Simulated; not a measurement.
# Sb4Se4Ni4, a composed functional: a self-consistent calculation at fixed positions

Program: an electronic-structure code (development build), plane waves with its own PAW datasets. The cell is a known structure type with other elements put in, at an estimated volume. It was generated, and needn't be a real material.

## Input

Lengths are in Å, energies in eV and positions fractional. Keys for the starting density, mixing and convergence are left out.

```yaml
crystal:
  lattice:
    - [6.161725, 0.0, 0.0]
    - [0.0, 6.161725, 0.0]
    - [0.0, 0.0, 6.161725]
  atoms:
    - { symbol: Sb, position: [0.385, 0.385, 0.385] }
    - { symbol: Sb, position: [0.115, 0.615, 0.885] }
    - { symbol: Sb, position: [0.885, 0.115, 0.615] }
    - { symbol: Sb, position: [0.615, 0.885, 0.115] }
    - { symbol: Se, position: [0.615, 0.615, 0.615] }
    - { symbol: Se, position: [0.885, 0.385, 0.115] }
    - { symbol: Se, position: [0.115, 0.885, 0.385] }
    - { symbol: Se, position: [0.385, 0.115, 0.885] }
    - { symbol: Ni, position: [0.0, 0.0, 0.0] }
    - { symbol: Ni, position: [0.5, 0.0, 0.5] }
    - { symbol: Ni, position: [0.5, 0.5, 0.0] }
    - { symbol: Ni, position: [0.0, 0.5, 0.5] }
kpoints:
  mp_grid: { grid: [3, 3, 3], shift: [0.0, 0.0, 0.0] }
magnetization:
  spin_polarized: false
scf:
  occupations: { method: fermi_dirac, width: 0.0313 }
  lower_state_search: "off"
hamiltonian:
  pseudopotentials: { kind: paw }
  xc: { exchange: { rpbe: 0.34, pbe: 0.66 }, correlation: pbesol }
basis:
  ecutwfc: 420
```

## Result

- Free energy: -71286.9799 eV per cell, -5940.5817 eV per atom (its zero depends on the PAW datasets)
- Energy extrapolated to zero smearing: -71286.9705 eV per cell
- Valence electrons: 196
- k-points at the start of the run: 4
- Spin: not polarised

Electrons near each atom are the smooth valence density's integral over a sphere (radii in Å: Sb 1.40, Se 1.40, Ni 1.38). The spheres may overlap, only waves up to 11 Å⁻¹ are summed, and the values aren't ionic charges.

| Atom | Electrons |
|---|---|
| Sb 1 | 13.20 |
| Sb 2 | 13.20 |
| Sb 3 | 13.20 |
| Sb 4 | 13.20 |
| Se 5 | 15.14 |
| Se 6 | 15.14 |
| Se 7 | 15.14 |
| Se 8 | 15.14 |
| Ni 9 | 17.74 |
| Ni 10 | 17.74 |
| Ni 11 | 17.74 |
| Ni 12 | 17.74 |

Long-wave Fourier components of the smooth valence density, as its integral over the cell times exp(-iG·r), in electrons:

| h k l | d, Å | Re | Im |
|---|---|---|---|
| 0 1 1 | 4.357 | 0.00 | -3.49 |
| 0 1 -1 | 4.357 | 0.00 | -3.49 |
| 1 0 1 | 4.357 | 0.00 | -3.49 |
| 1 0 -1 | 4.357 | 0.00 | 3.49 |
| 1 1 0 | 4.357 | 0.00 | -3.49 |
| 1 -1 0 | 4.357 | 0.00 | -3.49 |
| 1 1 1 | 3.558 | 21.5 | -2.23 |
| 1 1 -1 | 3.558 | 21.5 | 2.23 |
| 1 -1 1 | 3.558 | 21.5 | 2.23 |
| 1 -1 -1 | 3.558 | 21.5 | -2.23 |
| 0 0 2 | 3.081 | 65.3 | 0.00 |
| 0 2 0 | 3.081 | 65.3 | 0.00 |
| 2 0 0 | 3.081 | 65.3 | 0.00 |
| 0 1 2 | 2.756 | 0.00 | 6.30 |

This state isn't known to be the ground state.
